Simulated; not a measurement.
# Pt4Zr4Ge4, a composed functional: a self-consistent calculation at fixed positions

Program: an electronic-structure code (development build), plane waves with its own PAW datasets. The cell is disordered. It was generated, and needn't be a real material.

## Input

Lengths are in Å, energies in eV and positions fractional. Keys for the starting density, mixing and convergence are left out.

```yaml
crystal:
  lattice:
    - [5.781175, 0.365742, -0.353708]
    - [0.407724, 6.546928, 0.321492]
    - [-1.121998, 1.123097, 5.996859]
  atoms:
    - { symbol: Pt, position: [0.130457, 0.892127, 0.570956] }
    - { symbol: Pt, position: [0.455398, 0.564597, 0.670972] }
    - { symbol: Pt, position: [0.103156, 0.733303, 0.129324] }
    - { symbol: Pt, position: [0.789422, 0.199806, 0.341467] }
    - { symbol: Zr, position: [0.995229, 0.512741, 0.51417] }
    - { symbol: Zr, position: [0.407491, 0.980999, 0.290972] }
    - { symbol: Zr, position: [0.758594, 0.830828, 0.734832] }
    - { symbol: Zr, position: [0.574438, 0.622541, 0.117768] }
    - { symbol: Ge, position: [0.442376, 0.300099, 0.991521] }
    - { symbol: Ge, position: [0.403896, 0.347023, 0.403968] }
    - { symbol: Ge, position: [0.985058, 0.149719, 0.791162] }
    - { symbol: Ge, position: [0.393796, 0.012325, 0.852325] }
kpoints:
  mp_grid: { grid: [3, 3, 3], shift: [0.0, 0.5, 0.0] }
magnetization:
  spin_polarized: false
scf:
  occupations: { method: fermi_dirac }
  lower_state_search: "off"
hamiltonian:
  pseudopotentials: { kind: paw }
  xc: { exchange: r2scan, correlation: pbesol }
basis:
  ecutwfc: 500
```

## Result

- Free energy: -84241.7700 eV per cell, -7020.1475 eV per atom (its zero depends on the PAW datasets)
- Energy extrapolated to zero smearing: -84241.6321 eV per cell
- Valence electrons: 176
- k-points at the start of the run: 14
- Spin: not polarised

Electrons near each atom are the smooth valence density's integral over a sphere (radii in Å: Pt 1.40, Zr 1.40, Ge 1.40). The spheres may overlap, only waves up to 11 Å⁻¹ are summed, and the values aren't ionic charges.

| Atom | Electrons |
|---|---|
| Pt 1 | 17.47 |
| Pt 2 | 17.39 |
| Pt 3 | 17.09 |
| Pt 4 | 17.31 |
| Zr 5 | 10.19 |
| Zr 6 | 10.38 |
| Zr 7 | 10.39 |
| Zr 8 | 10.37 |
| Ge 9 | 13.62 |
| Ge 10 | 13.36 |
| Ge 11 | 13.26 |
| Ge 12 | 13.68 |

Long-wave Fourier components of the smooth valence density, as the integral over the cell of the density times exp(-iG·r), in electrons:

| h k l | d, Å | Re | Im |
|---|---|---|---|
| 0 1 0 | 6.307 | 7.63 | 1.03 |
| 0 0 1 | 5.844 | -12.2 | 6.19 |
| 1 0 0 | 5.559 | -13.7 | -18.8 |
| 0 1 1 | 4.957 | -2.89 | 12.8 |
| 1 0 -1 | 4.688 | -18.4 | -4.80 |
| 1 1 0 | 4.601 | 28.3 | 8.95 |
| 1 -1 -1 | 3.858 | 15.7 | -33.4 |
| 1 -1 0 | 3.842 | 5.42 | -16.2 |
| 0 1 -1 | 3.831 | 11.1 | -6.68 |
| 1 1 -1 | 3.674 | -28.9 | 3.18 |
| 1 0 1 | 3.586 | -8.07 | 0.33 |
| 1 1 1 | 3.559 | 3.07 | -1.05 |
| 0 2 0 | 3.154 | -5.72 | -2.30 |
| 0 2 1 | 3.125 | -13.1 | 7.74 |

This state isn't known to be the ground state.
